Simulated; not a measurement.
# Ir4Zr2, PBE: a self-consistent calculation at fixed positions

Program: an electronic-structure code (development build), plane waves with its own PAW datasets. The cell is a known structure type with other elements put in, then strained and with its atoms displaced. It was generated, and needn't be a real material.

## Input

Lengths are in Å, energies in eV and positions fractional. Keys for the starting density, mixing and convergence are left out.

```yaml
crystal:
  lattice:
    - [-0.002258, 3.66342, 3.676045]
    - [3.665867, 0.010462, 3.663325]
    - [3.661082, 3.645915, 0.015247]
  atoms:
    - { symbol: Ir, position: [0.637008, 0.652661, 0.632301] }
    - { symbol: Ir, position: [0.12672, 0.648838, 0.576201] }
    - { symbol: Ir, position: [0.606434, 0.681048, 0.130348] }
    - { symbol: Ir, position: [0.615014, 0.205187, 0.608833] }
    - { symbol: Zr, position: [0.064502, 0.963587, 0.03121] }
    - { symbol: Zr, position: [0.280855, 0.238708, 0.250812] }
kpoints:
  mp_grid: { grid: [4, 4, 4], shift: [0.5, 0.5, 0.0] }
magnetization:
  spin_polarized: false
scf:
  occupations: { method: fermi_dirac }
  lower_state_search: "off"
hamiltonian:
  pseudopotentials: { kind: paw }
  xc: pbe
basis:
  ecutwfc: 420
```

## Result

- Free energy: -56111.3428 eV per cell, -9351.8905 eV per atom (its zero depends on the PAW datasets)
- Energy extrapolated to zero smearing: -56111.2521 eV per cell
- Valence electrons: 92
- k-points at the start of the run: 32
- Spin: not polarised

Electrons near each atom are the smooth valence density's integral over a sphere (radii in Å: Ir 1.40, Zr 1.40). The spheres may overlap, only waves up to 11 Å⁻¹ are summed, and the values aren't ionic charges.

| Atom | Electrons |
|---|---|
| Ir 1 | 16.45 |
| Ir 2 | 16.56 |
| Ir 3 | 16.52 |
| Ir 4 | 16.43 |
| Zr 5 | 10.27 |
| Zr 6 | 10.12 |

Long-wave Fourier components of the smooth valence density, as its integral over the cell times exp(-iG·r), in electrons:

| h k l | d, Å | Re | Im |
|---|---|---|---|
| 1 0 0 | 4.237 | -13.2 | 5.76 |
| 1 1 1 | 4.234 | -10.4 | -11.0 |
| 0 1 0 | 4.218 | -8.22 | 13.9 |
| 0 0 1 | 4.210 | -13.2 | 4.35 |
| 0 1 1 | 3.665 | 8.38 | -1.61 |
| 1 1 0 | 3.662 | 1.22 | -0.99 |
| 1 0 1 | 3.649 | -5.06 | -3.02 |
| 2 1 1 | 2.595 | 8.23 | -6.69 |
| 1 2 1 | 2.591 | 11.8 | 4.31 |
| 1 0 -1 | 2.589 | 9.95 | -1.13 |
| 1 -1 0 | 2.588 | 8.91 | -5.32 |
| 1 1 2 | 2.583 | 8.52 | 3.81 |
| 0 1 -1 | 2.575 | 10.1 | 5.10 |
| 2 2 1 | 2.212 | 6.75 | -17.4 |

This state isn't known to be the ground state.
